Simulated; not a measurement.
# Co6Ti2, PBE: a self-consistent calculation at fixed positions

Program: an electronic-structure code (development build), plane waves with its own PAW datasets. The cell is strained, with displaced atoms. It was generated, and needn't be a real material.

## Input

Lengths are in Å, energies in eV and positions fractional. Keys for the starting density, mixing and convergence are left out.

```yaml
crystal:
  lattice:
    - [3.654034, -0.012479, -3.559978]
    - [-0.012897, 3.602986, -0.000418]
    - [3.580371, -0.013316, 3.486315]
  atoms:
    - { symbol: Co, position: [0.26335, 0.508318, 0.758396] }
    - { symbol: Co, position: [0.72713, 0.4977, 0.252334] }
    - { symbol: Co, position: [0.999005, 0.010629, 0.467843] }
    - { symbol: Co, position: [0.480266, 0.013249, 0.98888] }
    - { symbol: Co, position: [0.236763, 0.521597, 0.239995] }
    - { symbol: Co, position: [0.747362, 0.460288, 0.742689] }
    - { symbol: Ti, position: [0.01796, 0.997028, 0.994161] }
    - { symbol: Ti, position: [0.514054, 0.03779, 0.516276] }
kpoints:
  mp_grid: { grid: [4, 5, 4], shift: [0.5, 0.0, 0.5] }
magnetization:
  spin_polarized: false
scf:
  occupations: { method: fermi_dirac }
  lower_state_search: "off"
hamiltonian:
  pseudopotentials: { kind: paw }
  xc: pbe
basis:
  ecutwfc: 420
```

## Result

- Free energy: -35757.6626 eV per cell, -4469.7078 eV per atom (its zero depends on the PAW datasets)
- Energy extrapolated to zero smearing: -35757.4849 eV per cell
- Valence electrons: 126
- k-points at the start of the run: 40
- Spin: not polarised

Electrons near each atom are the smooth valence density's integral over a sphere (radii in Å: Co 1.39, Ti 1.40). The spheres may overlap, only waves up to 11 Å⁻¹ are summed, and the values aren't ionic charges.

| Atom | Electrons |
|---|---|
| Co 1 | 17.13 |
| Co 2 | 17.05 |
| Co 3 | 17.05 |
| Co 4 | 17.19 |
| Co 5 | 17.13 |
| Co 6 | 17.14 |
| Ti 7 | 11.47 |
| Ti 8 | 11.57 |

Long-wave Fourier components of the smooth valence density, as its integral over the cell times exp(-iG·r), in electrons:

| h k l | d, Å | Re | Im |
|---|---|---|---|
| 1 0 0 | 5.100 | -2.35 | -2.08 |
| 0 0 1 | 4.996 | 1.14 | -0.62 |
| 1 0 1 | 3.617 | -10.4 | -10.8 |
| 0 1 0 | 3.603 | -10.5 | -4.92 |
| 1 0 -1 | 3.523 | -10.4 | -1.06 |
| 1 -1 0 | 2.949 | -3.39 | -3.56 |
| 1 1 0 | 2.936 | 7.97 | 0.82 |
| 0 1 -1 | 2.929 | -4.28 | 2.25 |
| 0 1 1 | 2.915 | 3.77 | 1.51 |
| 1 -1 1 | 2.562 | -10.0 | -5.90 |
| 2 0 0 | 2.550 | -10.1 | -3.23 |
| 1 1 1 | 2.543 | -10.9 | -1.76 |
| 1 1 -1 | 2.519 | -9.95 | 0.91 |
| 1 -1 -1 | 2.518 | -9.90 | 3.69 |

This state isn't known to be the ground state.
